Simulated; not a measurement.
# Sr2Au4Sn4, a composed functional: a self-consistent calculation at fixed positions

Program: an electronic-structure code (development build), plane waves with its own PAW datasets. The cell is a known structure type with other elements put in, at an estimated volume. It was generated, and needn't be a real material.

## Input

Lengths are in Å, energies in eV and positions fractional. Keys for the starting density, mixing and convergence are left out.

```yaml
crystal:
  lattice:
    - [4.660816, 0.0, 0.0]
    - [0.0, 4.660816, 0.0]
    - [0.0, 0.0, 10.902625]
  atoms:
    - { symbol: Sr, position: [0.25, 0.25, 0.74427] }
    - { symbol: Sr, position: [0.75, 0.75, 0.25573] }
    - { symbol: Au, position: [0.25, 0.25, 0.13212] }
    - { symbol: Au, position: [0.75, 0.75, 0.86788] }
    - { symbol: Au, position: [0.75, 0.25, 0.5] }
    - { symbol: Au, position: [0.25, 0.75, 0.5] }
    - { symbol: Sn, position: [0.25, 0.25, 0.3756] }
    - { symbol: Sn, position: [0.75, 0.75, 0.6244] }
    - { symbol: Sn, position: [0.75, 0.25, 0.0] }
    - { symbol: Sn, position: [0.25, 0.75, 0.0] }
kpoints:
  mp_grid: { grid: [4, 4, 2], shift: [0.0, 0.0, 0.0] }
magnetization:
  spin_polarized: false
scf:
  occupations: { method: fermi_dirac }
  lower_state_search: "off"
hamiltonian:
  pseudopotentials: { kind: paw }
  xc: { exchange: r2scan, correlation: pbe }
basis:
  ecutwfc: 500
```

## Result

- Free energy: -83914.7115 eV per cell, -8391.4712 eV per atom (its zero depends on the PAW datasets)
- Energy extrapolated to zero smearing: -83914.6536 eV per cell
- Valence electrons: 152
- k-points at the start of the run: 12
- Spin: not polarised

Electrons near each atom are the smooth valence density's integral over a sphere (radii in Å: Sr 1.40, Au 1.40, Sn 1.40). The spheres may overlap, only waves up to 11 Å⁻¹ are summed, and the values aren't ionic charges.

| Atom | Electrons |
|---|---|
| Sr 1 | 8.00 |
| Sr 2 | 8.00 |
| Au 3 | 18.05 |
| Au 4 | 18.05 |
| Au 5 | 18.00 |
| Au 6 | 18.00 |
| Sn 7 | 12.43 |
| Sn 8 | 12.43 |
| Sn 9 | 12.34 |
| Sn 10 | 12.34 |

Long-wave Fourier components of the smooth valence density, as its integral over the cell times exp(-iG·r), in electrons:

| h k l | d, Å | Re | Im |
|---|---|---|---|
| 0 0 1 | 10.903 | -4.84 | 0.00 |
| 0 0 2 | 5.451 | 37.9 | 0.00 |
| 0 1 1 | 4.286 | -23.8 | 0.00 |
| 0 1 -1 | 4.286 | 23.8 | 0.00 |
| 1 0 1 | 4.286 | -23.8 | 0.00 |
| 1 0 -1 | 4.286 | 23.8 | 0.00 |
| 0 0 3 | 3.634 | -15.5 | 0.00 |
| 0 1 2 | 3.542 | -8.88 | 0.00 |
| 0 1 -2 | 3.542 | 8.88 | 0.00 |
| 1 0 2 | 3.542 | -8.88 | 0.00 |
| 1 0 -2 | 3.542 | 8.88 | 0.00 |
| 1 1 0 | 3.296 | -9.96 | 0.00 |
| 1 -1 0 | 3.296 | 9.96 | 0.00 |
| 1 1 1 | 3.155 | -11.6 | 0.00 |

This state isn't known to be the ground state.
